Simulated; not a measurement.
# Ba4O12Na2OsNi, a composed functional: a self-consistent calculation at fixed positions

Program: an electronic-structure code (development build), plane waves with its own PAW datasets. The cell is a crystal's, with a point defect. It was generated, and needn't be a real material.

## Input

Lengths are in Å, energies in eV and positions fractional. Keys for the starting density, mixing and convergence are left out.

```yaml
crystal:
  lattice:
    - [-4.059406, 8.480546, 4.360484]
    - [4.109473, 0.106613, 4.197325]
    - [4.156175, 4.258702, 0.059911]
  atoms:
    - { symbol: Ba, position: [0.12194, 0.377759, 0.246085] }
    - { symbol: Ba, position: [0.628497, 0.877005, 0.245266] }
    - { symbol: Ba, position: [0.373563, 0.125434, 0.74568] }
    - { symbol: Ba, position: [0.88177, 0.625886, 0.74827] }
    - { symbol: O, position: [0.388035, 0.621124, 0.223794] }
    - { symbol: O, position: [0.892048, 0.115636, 0.215551] }
    - { symbol: O, position: [0.112541, 0.885224, 0.229769] }
    - { symbol: O, position: [0.614051, 0.392853, 0.228952] }
    - { symbol: O, position: [0.112978, 0.880946, 0.774338] }
    - { symbol: O, position: [0.61137, 0.389601, 0.76457] }
    - { symbol: O, position: [0.386342, 0.612754, 0.76701] }
    - { symbol: O, position: [0.892888, 0.118566, 0.766336] }
    - { symbol: O, position: [0.117094, 0.340417, 0.771405] }
    - { symbol: O, position: [0.613485, 0.823414, 0.783793] }
    - { symbol: O, position: [0.384807, 0.163952, 0.212562] }
    - { symbol: O, position: [0.887821, 0.658643, 0.216707] }
    - { symbol: Na, position: [0.248965, 0.749077, 0.496748] }
    - { symbol: Na, position: [0.748456, 0.245525, 0.505539] }
    - { symbol: Os, position: [0.999843, 0.992849, 0.014142] }
    - { symbol: Ni, position: [0.497568, 0.500951, 0.998982] }
kpoints:
  mp_grid: { grid: [2, 4, 4], shift: [0.5, 0.0, 0.5] }
magnetization:
  spin_polarized: false
scf:
  occupations: { method: cold, width: 0.1996 }
  lower_state_search: "off"
hamiltonian:
  pseudopotentials: { kind: paw }
  xc:
    exchange: { pbe: { weight: 1.0, kappa: 0.905, mu: 0.1364 } }
    correlation: lyp
basis:
  ecutwfc: 420
```

## Result

- Free energy: -50194.5196 eV per cell, -2509.7260 eV per atom (its zero depends on the PAW datasets)
- Energy extrapolated to zero smearing: -50194.5365 eV per cell
- Valence electrons: 164
- k-points at the start of the run: 16
- Spin: not polarised

Electrons near each atom are the smooth valence density's integral over a sphere (radii in Å: Ba 1.40, O 0.95, Na 1.40, Os 1.40, Ni 1.38). The spheres may overlap, only waves up to 11 Å⁻¹ are summed, and the values aren't ionic charges.

| Atom | Electrons |
|---|---|
| Ba 1 | 7.34 |
| Ba 2 | 7.33 |
| Ba 3 | 7.33 |
| Ba 4 | 7.34 |
| O 5 | 5.51 |
| O 6 | 5.75 |
| O 7 | 5.69 |
| O 8 | 5.49 |
| O 9 | 5.66 |
| O 10 | 5.50 |
| O 11 | 5.49 |
| O 12 | 5.65 |
| O 13 | 5.64 |
| O 14 | 5.51 |
| O 15 | 5.50 |
| O 16 | 5.67 |
| Na 17 | 8.63 |
| Na 18 | 8.57 |
| Os 19 | 16.13 |
| Ni 20 | 18.81 |

Long-wave Fourier components of the smooth valence density, as its integral over the cell times exp(-iG·r), in electrons:

| h k l | d, Å | Re | Im |
|---|---|---|---|
| 1 0 0 | 9.726 | -1.94 | -0.84 |
| 1 0 1 | 5.058 | -3.17 | -1.22 |
| 0 1 1 | 5.019 | -2.60 | -0.64 |
| 0 1 0 | 5.004 | -4.37 | 1.27 |
| 1 1 1 | 4.902 | 20.2 | -0.35 |
| 2 0 0 | 4.863 | 23.0 | 0.03 |
| 0 0 1 | 4.812 | 22.6 | -0.51 |
| 1 -1 0 | 4.740 | 22.2 | -0.13 |
| 2 0 1 | 4.221 | 41.1 | 0.45 |
| 1 1 0 | 4.206 | 41.4 | 0.23 |
| 1 -1 -1 | 4.120 | 41.4 | 0.56 |
| 2 1 1 | 3.932 | -4.09 | -0.56 |
| 1 0 -1 | 3.823 | -4.04 | 0.97 |
| 2 -1 0 | 3.774 | -5.08 | -0.39 |

This state isn't known to be the ground state.
